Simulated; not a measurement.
# Ru2Br6, PBE: a self-consistent calculation at fixed positions

Program: an electronic-structure code (development build), plane waves with its own PAW datasets. The cell is a crystal's, with a point defect. It was generated, and needn't be a real material.

## Input

Lengths are in Å, energies in eV and positions fractional. Keys for the starting density, mixing and convergence are left out.

```yaml
crystal:
  lattice:
    - [6.753017, -0.028298, 0.041074]
    - [-3.401016, 5.8044, 0.029461]
    - [0.037107, 0.052155, 6.009341]
  atoms:
    - { symbol: Ru, position: [0.007434, 0.983441, 0.997495] }
    - { symbol: Br, position: [0.994677, 0.991569, 0.508356] }
    - { symbol: Br, position: [0.333151, 0.319717, 0.258484] }
    - { symbol: Br, position: [0.984246, 0.304626, 0.750527] }
    - { symbol: Br, position: [0.679147, 0.992219, 0.241253] }
    - { symbol: Br, position: [0.709747, 0.684051, 0.734341] }
    - { symbol: Ru, position: [0.009909, 0.692296, 0.243944] }
    - { symbol: Br, position: [0.312134, 0.004451, 0.741056] }
kpoints:
  mp_grid: { grid: [3, 3, 3], shift: [0.5, 0.0, 0.0] }
magnetization:
  spin_polarized: false
scf:
  occupations: { method: fermi_dirac }
  lower_state_search: "off"
hamiltonian:
  pseudopotentials: { kind: paw }
  xc: pbe
basis:
  ecutwfc: 420
```

## Result

- Free energy: -28449.9963 eV per cell, -3556.2495 eV per atom (its zero depends on the PAW datasets)
- Energy extrapolated to zero smearing: -28449.7887 eV per cell
- Valence electrons: 74
- k-points at the start of the run: 14
- Spin: not polarised

Electrons near each atom are the smooth valence density's integral over a sphere (radii in Å: Ru 1.40, Br 1.40). The spheres may overlap, only waves up to 11 Å⁻¹ are summed, and the values aren't ionic charges.

| Atom | Electrons |
|---|---|
| Ru 1 | 14.98 |
| Br 2 | 6.21 |
| Br 3 | 5.98 |
| Br 4 | 6.08 |
| Br 5 | 5.99 |
| Br 6 | 6.07 |
| Ru 7 | 14.70 |
| Br 8 | 6.07 |

Long-wave Fourier components of the smooth valence density, as its integral over the cell times exp(-iG·r), in electrons:

| h k l | d, Å | Re | Im |
|---|---|---|---|
| 0 0 1 | 6.008 | 8.20 | -7.77 |
| 1 -1 0 | 5.855 | 17.7 | -11.1 |
| 1 0 0 | 5.811 | 29.6 | -0.36 |
| 0 1 0 | 5.789 | 18.7 | 9.44 |
| 1 0 1 | 4.218 | 7.41 | -6.32 |
| 0 1 1 | 4.206 | 15.8 | 4.46 |
| 1 -1 1 | 4.197 | 0.28 | 1.72 |
| 1 -1 -1 | 4.189 | 13.4 | -4.97 |
| 1 0 -1 | 4.137 | 9.62 | 5.33 |
| 0 1 -1 | 4.133 | 0.03 | -1.80 |
| 2 -1 0 | 3.376 | -0.01 | -8.27 |
| 1 -2 0 | 3.363 | -1.92 | 2.21 |
| 1 1 0 | 3.338 | 2.35 | 8.35 |
| 0 0 2 | 3.004 | -11.5 | -1.59 |

This state isn't known to be the ground state.
